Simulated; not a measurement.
# Cu4O8Cs4, PBE +U: a self-consistent calculation at fixed positions

Program: an electronic-structure code (development build), plane waves with its own PAW datasets. The cell matches entry 1527507 of the Crystallography Open Database, at 1.000 times its volume per atom.

## Input

Lengths are in Å, energies in eV and positions fractional. Keys for the starting density, mixing and convergence are left out.

```yaml
crystal:
  lattice:
    - [2.60996135, 6.09490974, 0.0]
    - [5.2199227, -12.18981947, 0.0]
    - [0.0, 0.0, -5.42991959]
  atoms:
    - { symbol: Cu, position: [0.0, 0.0, 0.75] }
    - { symbol: Cu, position: [0.0, 0.5, 0.75] }
    - { symbol: Cu, position: [0.0, 0.0, 0.25] }
    - { symbol: Cu, position: [0.0, 0.5, 0.25] }
    - { symbol: O, position: [0.103, 0.4485, 0.0] }
    - { symbol: O, position: [0.103, 0.9485, 0.0] }
    - { symbol: O, position: [0.897, 0.0515, 0.5] }
    - { symbol: O, position: [0.897, 0.5515, 0.5] }
    - { symbol: O, position: [0.897, 0.0515, 0.0] }
    - { symbol: O, position: [0.897, 0.5515, 0.0] }
    - { symbol: O, position: [0.103, 0.4485, 0.5] }
    - { symbol: O, position: [0.103, 0.9485, 0.5] }
    - { symbol: Cs, position: [0.319, 0.3405, 0.75] }
    - { symbol: Cs, position: [0.319, 0.8405, 0.75] }
    - { symbol: Cs, position: [0.681, 0.1595, 0.25] }
    - { symbol: Cs, position: [0.681, 0.6595, 0.25] }
kpoints:
  mp_grid: { grid: [4, 2, 4], shift: [0.0, 0.5, 0.5] }
magnetization:
  spin_polarized: true
scf:
  occupations: { method: fermi_dirac }
hamiltonian:
  pseudopotentials: { kind: paw }
  xc: pbe
  hubbard:
    projectors: all-electron-ortho-atomic
    sites: [{ species: Cu, l: d, u_eff: 1.5 }]
basis:
  ecutwfc: 420
```

## Result

- Free energy: -53717.6845 eV per cell, -3357.3553 eV per atom (its zero depends on the PAW datasets)
- Energy extrapolated to zero smearing: -53717.6801 eV per cell
- Valence electrons: 160
- k-points at the start of the run: 8
- Spin: collinear, with every site's spin moment under 0.01 μB

Electrons near each atom are the smooth valence density's integral over a sphere (radii in Å: Cu 1.40, O 0.95, Cs 1.40). The spheres may overlap, only waves up to 11 Å⁻¹ are summed, and the values aren't ionic charges.

| Atom | Electrons |
|---|---|
| Cu 1 | 19.75 |
| Cu 2 | 19.75 |
| Cu 3 | 19.75 |
| Cu 4 | 19.75 |
| O 5 | 5.60 |
| O 6 | 5.60 |
| O 7 | 5.60 |
| O 8 | 5.60 |
| O 9 | 5.60 |
| O 10 | 5.60 |
| O 11 | 5.60 |
| O 12 | 5.60 |
| Cs 13 | 6.70 |
| Cs 14 | 6.70 |
| Cs 15 | 6.70 |
| Cs 16 | 6.70 |

Long-wave Fourier components of the smooth valence density, as its integral over the cell times exp(-iG·r), in electrons:

| h k l | d, Å | Re | Im |
|---|---|---|---|
| 1 -2 0 | 6.095 | 65.2 | 0.00 |
| 1 0 0 | 4.798 | 92.5 | 0.00 |
| 0 2 0 | 4.798 | 92.5 | 0.00 |
| 1 -2 1 | 4.054 | -14.7 | 0.00 |
| 1 -2 -1 | 4.054 | 14.7 | 0.00 |
| 1 0 1 | 3.596 | 15.0 | 0.00 |
| 1 0 -1 | 3.596 | -15.0 | 0.00 |
| 0 2 1 | 3.596 | -15.0 | 0.00 |
| 0 2 -1 | 3.596 | 15.0 | 0.00 |
| 2 -2 0 | 3.206 | 58.6 | 0.00 |
| 1 -4 0 | 3.206 | 58.6 | 0.00 |
| 2 -4 0 | 3.047 | 24.6 | 0.00 |
| 2 -2 1 | 2.761 | -2.65 | 0.00 |
| 2 -2 -1 | 2.761 | 2.65 | 0.00 |

This state isn't known to be the ground state.
